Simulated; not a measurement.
# Fe2Cl2Hg2, a composed functional: a self-consistent calculation at fixed positions

Program: an electronic-structure code (development build), plane waves with its own PAW datasets. The cell is a known structure type with other elements put in, at an estimated volume. It was generated, and needn't be a real material.

## Input

Lengths are in Å, energies in eV and positions fractional. Keys for the starting density, mixing and convergence are left out.

```yaml
crystal:
  lattice:
    - [4.274687, 0.0, 0.0]
    - [0.0, 8.953094, 0.0]
    - [0.0, 0.0, 3.734131]
  atoms:
    - { symbol: Fe, position: [0.25, 0.11568, 0.75] }
    - { symbol: Fe, position: [0.75, 0.88432, 0.25] }
    - { symbol: Cl, position: [0.25, 0.33003, 0.25] }
    - { symbol: Cl, position: [0.75, 0.66997, 0.75] }
    - { symbol: Hg, position: [0.25, 0.95168, 0.25] }
    - { symbol: Hg, position: [0.75, 0.04832, 0.75] }
kpoints:
  mp_grid: { grid: [3, 1, 4], shift: [0, 0, 0] }
magnetization:
  spin_polarized: false
scf:
  occupations: { method: methfessel_paxton, width: 0.0916 }
hamiltonian:
  pseudopotentials: { kind: paw }
  xc: { preset: r2scan0, exx: 0.088 }
basis:
  ecutwfc: 500
```

## Result

The hybrid ran on the mesh above. Its free energy and density were then corrected to a 4×2×5 mesh, by adding the change that an r2SCAN run showed between the two meshes.

- Free energy: -38782.3242 eV per cell, -6463.7207 eV per atom (its zero depends on the PAW datasets)
- Valence electrons: 86
- k-points at the start of the run: 6
- Spin: not polarised

Electrons near each atom are the smooth valence density's integral over a sphere (radii in Å: Fe 1.40, Cl 1.28, Hg 1.40). The spheres may overlap, only waves up to 11 Å⁻¹ are summed, and the values aren't ionic charges.

| Atom | Electrons |
|---|---|
| Fe 1 | 16.28 |
| Fe 2 | 16.28 |
| Cl 3 | 6.08 |
| Cl 4 | 6.08 |
| Hg 5 | 19.23 |
| Hg 6 | 19.23 |

Long-wave Fourier components of the smooth valence density, as its integral over the cell times exp(-iG·r), in electrons:

| h k l | d, Å | Re | Im |
|---|---|---|---|
| 0 1 0 | 8.953 | 52.3 | 0.00 |
| 0 2 0 | 4.476 | 23.9 | 0.00 |
| 1 1 0 | 3.858 | -16.2 | 0.00 |
| 1 -1 0 | 3.858 | 16.2 | 0.00 |
| 0 1 1 | 3.446 | 17.2 | 0.00 |
| 0 1 -1 | 3.446 | -17.2 | 0.00 |
| 1 2 0 | 3.092 | -2.57 | 0.00 |
| 1 -2 0 | 3.092 | 2.57 | 0.00 |
| 0 3 0 | 2.984 | 9.44 | 0.00 |
| 0 2 1 | 2.868 | 41.4 | 0.00 |
| 0 2 -1 | 2.868 | -41.4 | 0.00 |
| 1 0 1 | 2.812 | -7.73 | 0.00 |
| 1 0 -1 | 2.812 | 7.73 | 0.00 |
| 1 1 1 | 2.683 | -2.71 | 0.00 |

This state isn't known to be the ground state.
